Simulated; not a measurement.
# Ge4N4P2, PBE: a self-consistent calculation at fixed positions

Program: an electronic-structure code (development build), plane waves with its own PAW datasets. The cell is a known structure type with other elements put in, then strained and with its atoms displaced. It was generated, and needn't be a real material.

## Input

Lengths are in Å, energies in eV and positions fractional. Keys for the starting density, mixing and convergence are left out.

```yaml
crystal:
  lattice:
    - [5.11098, 3.090304, -0.108551]
    - [5.055542, -3.000498, -0.046245]
    - [0.084865, 0.055335, -5.44272]
  atoms:
    - { symbol: Ge, position: [0.327137, 0.020878, 0.633884] }
    - { symbol: Ge, position: [0.67594, 0.985942, 0.137164] }
    - { symbol: Ge, position: [0.97035, 0.682612, 0.651328] }
    - { symbol: Ge, position: [0.029421, 0.318501, 0.147493] }
    - { symbol: "N", position: [0.342375, 0.051919, 0.299788] }
    - { symbol: "N", position: [0.672169, 0.936558, 0.803465] }
    - { symbol: "N", position: [0.94096, 0.657026, 0.305153] }
    - { symbol: "N", position: [0.056331, 0.33694, 0.800183] }
    - { symbol: P, position: [0.263224, 0.731683, 0.770131] }
    - { symbol: P, position: [0.744334, 0.243399, 0.25866] }
kpoints:
  mp_grid: { grid: [4, 4, 4], shift: [0.0, 0.0, 0.5] }
magnetization:
  spin_polarized: false
scf:
  occupations: { method: gaussian, width: 0.0123 }
  lower_state_search: "off"
hamiltonian:
  pseudopotentials: { kind: paw }
  xc: pbe
basis:
  ecutwfc: 420
```

## Result

- Free energy: -20219.1381 eV per cell, -2021.9138 eV per atom (its zero depends on the PAW datasets)
- Energy extrapolated to zero smearing: -20219.1375 eV per cell
- Valence electrons: 86
- k-points at the start of the run: 32
- Spin: not polarised

Electrons near each atom are the smooth valence density's integral over a sphere (radii in Å: Ge 1.40, N 1.02, P 1.39). The spheres may overlap, only waves up to 11 Å⁻¹ are summed, and the values aren't ionic charges.

| Atom | Electrons |
|---|---|
| Ge 1 | 13.71 |
| Ge 2 | 13.95 |
| Ge 3 | 13.86 |
| Ge 4 | 13.73 |
| N 5 | 4.90 |
| N 6 | 4.92 |
| N 7 | 4.80 |
| N 8 | 4.84 |
| P 9 | 4.97 |
| P 10 | 5.29 |

Long-wave Fourier components of the smooth valence density, as its integral over the cell times exp(-iG·r), in electrons:

| h k l | d, Å | Re | Im |
|---|---|---|---|
| 0 0 1 | 5.440 | 0.28 | -0.03 |
| 1 0 0 | 5.264 | 15.9 | 0.45 |
| 0 1 0 | 5.183 | 17.1 | -0.29 |
| 1 1 0 | 5.081 | -33.4 | 0.72 |
| 1 0 1 | 3.847 | 13.0 | 11.4 |
| 1 1 1 | 3.771 | -0.17 | 1.16 |
| 0 1 -1 | 3.755 | 15.2 | -10.1 |
| 0 1 1 | 3.750 | -15.5 | -11.4 |
| 1 0 -1 | 3.722 | -12.0 | 10.6 |
| 1 1 -1 | 3.658 | 1.34 | 1.68 |
| 1 -1 0 | 3.045 | -18.0 | 0.42 |
| 2 1 0 | 2.982 | -30.7 | 0.26 |
| 1 2 0 | 2.938 | -28.5 | 0.47 |
| 0 0 2 | 2.720 | -21.0 | -27.0 |

This state isn't known to be the ground state.
